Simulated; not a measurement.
# K2In2Te4, PBE with spin-orbit coupling: a self-consistent calculation at fixed positions

Program: an electronic-structure code (development build), plane waves with its own PAW datasets. The cell is strained, with displaced atoms. It was generated, and needn't be a real material.

## Input

Lengths are in Å, energies in eV and positions fractional. Keys for the starting density, mixing and convergence are left out.

```yaml
crystal:
  lattice:
    - [-4.406347, 4.437644, 3.725935]
    - [4.424315, -4.49504, 3.814554]
    - [4.409308, 4.498002, -3.793426]
  atoms:
    - { symbol: K, position: [0.236051, 0.257273, 0.037669] }
    - { symbol: K, position: [0.748428, 0.710539, 0.979777] }
    - { symbol: In, position: [0.752001, 0.232969, 0.512063] }
    - { symbol: In, position: [0.239683, 0.740597, 0.484039] }
    - { symbol: Te, position: [0.145172, 0.308722, 0.491203] }
    - { symbol: Te, position: [0.312517, 0.826442, 0.146228] }
    - { symbol: Te, position: [0.845077, 0.700362, 0.51032] }
    - { symbol: Te, position: [0.722979, 0.192758, 0.863169] }
kpoints:
  mp_grid: { grid: [3, 3, 3], shift: [0.0, 0.0, 0.5] }
magnetization:
  noncollinear: true
  spin_orbit: true
scf:
  occupations: { method: cold, width: 0.0969 }
hamiltonian:
  pseudopotentials: { kind: paw_fr }
  xc: pbe
basis:
  ecutwfc: 420
```

## Result

- Free energy: -42211.0017 eV per cell, -5276.3752 eV per atom (its zero depends on the PAW datasets)
- Energy extrapolated to zero smearing: -42211.0017 eV per cell
- Valence electrons: 108
- k-points at the start of the run: 14
- Spin: spinor wavefunctions, with every site's spin moment under 0.01 μB

Electrons near each atom are the smooth valence density's integral over a sphere (radii in Å: K 1.40, In 1.40, Te 1.40). The spheres may overlap, only waves up to 11 Å⁻¹ are summed, and the values aren't ionic charges.

| Atom | Electrons |
|---|---|
| K 1 | 7.82 |
| K 2 | 7.81 |
| In 3 | 11.41 |
| In 4 | 11.34 |
| Te 5 | 14.14 |
| Te 6 | 14.10 |
| Te 7 | 14.09 |
| Te 8 | 14.11 |

Long-wave Fourier components of the smooth valence density, as the integral over the cell of the density times exp(-iG·r), in electrons:

| h k l | d, Å | Re | Im |
|---|---|---|---|
| 0 0 1 | 6.284 | -17.7 | -1.46 |
| 1 -1 0 | 6.279 | -19.2 | 2.81 |
| 0 1 -1 | 5.806 | -3.62 | 0.00 |
| 0 1 0 | 5.748 | 0.39 | -0.58 |
| 1 0 -1 | 5.721 | 5.12 | -1.46 |
| 1 0 0 | 5.720 | 9.92 | 1.41 |
| 1 -1 1 | 4.467 | 1.75 | -1.50 |
| 1 -1 -1 | 4.417 | 3.95 | -1.96 |
| 1 1 -1 | 3.770 | 14.5 | -7.16 |
| 1 -2 1 | 3.547 | 29.2 | 1.59 |
| 0 1 -2 | 3.542 | -24.8 | 0.91 |
| 1 -2 0 | 3.521 | -37.0 | -1.15 |
| 1 0 -2 | 3.510 | 33.7 | -0.01 |
| 1 0 1 | 3.509 | -36.7 | 2.36 |

This state isn't known to be the ground state.
